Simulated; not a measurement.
# C7Ga4Zn3, r2SCAN: a self-consistent calculation at fixed positions

Program: an electronic-structure code (development build), plane waves with its own PAW datasets. The cell is a known structure type with other elements put in, then strained and with its atoms displaced. It was generated, and needn't be a real material.

## Input

Lengths are in Å, energies in eV and positions fractional. Keys for the starting density, mixing and convergence are left out.

```yaml
crystal:
  lattice:
    - [5.412369, 3.127895, 1.63407]
    - [-5.414998, 3.127833, 1.642852]
    - [-0.001369, -6.252028, 1.631403]
  atoms:
    - { symbol: C, position: [0.557281, 0.565028, 0.495633] }
    - { symbol: Ga, position: [0.501714, 0.676524, 0.887388] }
    - { symbol: Ga, position: [0.98181, 0.524344, 0.723026] }
    - { symbol: Ga, position: [0.707422, 0.917834, 0.468802] }
    - { symbol: Ga, position: [0.977682, 0.003521, 0.049282] }
    - { symbol: C, position: [0.856262, 0.611538, 0.022997] }
    - { symbol: C, position: [0.003233, 0.796942, 0.548969] }
    - { symbol: C, position: [0.609978, 0.023433, 0.857231] }
    - { symbol: Zn, position: [0.527198, 0.300603, 0.041296] }
    - { symbol: Zn, position: [0.108194, 0.54094, 0.392932] }
    - { symbol: Zn, position: [0.4123, 0.087166, 0.574329] }
    - { symbol: C, position: [0.166738, 0.436486, 0.002917] }
    - { symbol: C, position: [0.947962, 0.149313, 0.435766] }
    - { symbol: C, position: [0.365188, 0.963507, 0.15867] }
kpoints:
  mp_grid: { grid: [4, 4, 4], shift: [0.5, 0.5, 0.5] }
magnetization:
  spin_polarized: false
scf:
  occupations: { method: fermi_dirac }
  lower_state_search: "off"
hamiltonian:
  pseudopotentials: { kind: paw }
  xc: r2scan
basis:
  ecutwfc: 500
```

## Result

- Free energy: -26871.3143 eV per cell, -1919.3796 eV per atom (its zero depends on the PAW datasets)
- Energy extrapolated to zero smearing: -26871.2185 eV per cell
- Valence electrons: 116
- k-points at the start of the run: 32
- Spin: not polarised

Electrons near each atom are the smooth valence density's integral over a sphere (radii in Å: C 1.06, Ga 1.40, Zn 1.40). The spheres may overlap, only waves up to 11 Å⁻¹ are summed, and the values aren't ionic charges.

| Atom | Electrons |
|---|---|
| C 1 | 3.28 |
| Ga 2 | 12.18 |
| Ga 3 | 12.32 |
| Ga 4 | 12.48 |
| Ga 5 | 12.09 |
| C 6 | 3.40 |
| C 7 | 3.39 |
| C 8 | 3.57 |
| Zn 9 | 11.34 |
| Zn 10 | 11.46 |
| Zn 11 | 11.47 |
| C 12 | 3.28 |
| C 13 | 3.61 |
| C 14 | 3.35 |

Long-wave Fourier components of the smooth valence density, as its integral over the cell times exp(-iG·r), in electrons:

| h k l | d, Å | Re | Im |
|---|---|---|---|
| 1 0 -1 | 5.415 | -4.53 | 6.27 |
| 0 1 -1 | 5.415 | 0.86 | 2.47 |
| 1 -1 0 | 5.414 | -5.32 | 4.37 |
| 0 1 0 | 4.353 | 1.28 | 6.83 |
| 1 0 0 | 4.348 | -0.65 | 4.83 |
| 0 0 1 | 4.346 | -0.13 | 6.83 |
| 1 1 -1 | 3.393 | 17.1 | 2.38 |
| 1 -1 -1 | 3.392 | 14.1 | 1.83 |
| 1 -1 1 | 3.387 | 18.0 | -12.0 |
| 1 1 -2 | 3.127 | 6.31 | 13.7 |
| 2 -1 -1 | 3.126 | 7.74 | 0.64 |
| 1 -2 1 | 3.126 | 12.6 | 2.56 |
| 0 2 -1 | 2.877 | -22.1 | 3.80 |
| 1 -2 0 | 2.876 | 33.0 | -2.13 |

This state isn't known to be the ground state.
